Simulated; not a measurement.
# Pb2O4Co4Cr2Ga2, r2SCAN: a self-consistent calculation at fixed positions

Program: an electronic-structure code (development build), plane waves with its own PAW datasets. The cell is a stack of two films. It was generated, and needn't be a real material.

## Input

Lengths are in Å, energies in eV and positions fractional. Keys for the starting density, mixing and convergence are left out.

```yaml
crystal:
  lattice:
    - [3.969037, 0.004904, 0.011501]
    - [-1.980271, 3.496259, 0.002628]
    - [0.039142, 0.032926, 13.696922]
  atoms:
    - { symbol: Pb, position: [0.371083, 0.712153, 0.103227] }
    - { symbol: Pb, position: [0.020979, 0.063232, 0.325753] }
    - { symbol: O, position: [0.00473, 0.089439, 0.163402] }
    - { symbol: O, position: [0.702303, 0.420828, 0.388913] }
    - { symbol: O, position: [0.728435, 0.384101, 0.046377] }
    - { symbol: O, position: [0.386617, 0.729321, 0.271241] }
    - { symbol: Co, position: [0.993377, 0.357996, 0.706203] }
    - { symbol: Co, position: [0.655699, 0.678397, 0.955814] }
    - { symbol: Co, position: [0.644114, 0.649104, 0.556088] }
    - { symbol: Co, position: [0.35239, 0.014352, 0.81939] }
    - { symbol: Cr, position: [0.35957, 0.050257, 0.622476] }
    - { symbol: Cr, position: [0.010047, 0.349734, 0.885212] }
    - { symbol: Ga, position: [0.969849, 0.337305, 0.496606] }
    - { symbol: Ga, position: [0.728357, 0.718258, 0.7555] }
kpoints:
  mp_grid: { grid: [5, 5, 2], shift: [0.0, 0.5, 0.0] }
magnetization:
  spin_polarized: false
scf:
  occupations: { method: fermi_dirac }
  lower_state_search: "off"
hamiltonian:
  pseudopotentials: { kind: paw }
  xc: r2scan
basis:
  ecutwfc: 500
```

## Result

- Free energy: -60977.2697 eV per cell, -4355.5193 eV per atom (its zero depends on the PAW datasets)
- Energy extrapolated to zero smearing: -60977.0251 eV per cell
- Valence electrons: 174
- k-points at the start of the run: 26
- Spin: not polarised

Electrons near each atom are the smooth valence density's integral over a sphere (radii in Å: Pb 1.40, O 0.95, Co 1.39, Cr 1.40, Ga 1.40). The spheres may overlap, only waves up to 11 Å⁻¹ are summed, and the values aren't ionic charges.

| Atom | Electrons |
|---|---|
| Pb 1 | 11.97 |
| Pb 2 | 11.91 |
| O 3 | 5.60 |
| O 4 | 5.59 |
| O 5 | 5.62 |
| O 6 | 5.58 |
| Co 7 | 16.92 |
| Co 8 | 17.08 |
| Co 9 | 16.79 |
| Co 10 | 16.85 |
| Cr 11 | 13.41 |
| Cr 12 | 13.40 |
| Ga 13 | 12.41 |
| Ga 14 | 12.51 |

Long-wave Fourier components of the smooth valence density, as its integral over the cell times exp(-iG·r), in electrons:

| h k l | d, Å | Re | Im |
|---|---|---|---|
| 0 0 1 | 13.697 | -0.93 | 36.0 |
| 0 0 2 | 6.848 | -2.38 | 0.27 |
| 0 0 3 | 4.566 | -2.16 | 4.31 |
| 0 1 0 | 3.499 | -10.6 | 2.79 |
| 1 0 0 | 3.456 | 3.05 | 13.3 |
| 1 -1 0 | 3.449 | 6.31 | 13.9 |
| 0 0 4 | 3.424 | 0.02 | -14.8 |
| 0 1 1 | 3.394 | 4.51 | 9.00 |
| 0 1 -1 | 3.386 | -3.82 | 17.4 |
| 1 0 1 | 3.357 | -13.6 | -5.12 |
| 1 -1 1 | 3.346 | 8.08 | -1.93 |
| 1 0 -1 | 3.345 | -3.96 | -1.34 |
| 1 -1 -1 | 3.342 | -11.2 | 11.8 |
| 0 1 2 | 3.122 | -17.3 | 9.52 |

This state isn't known to be the ground state.
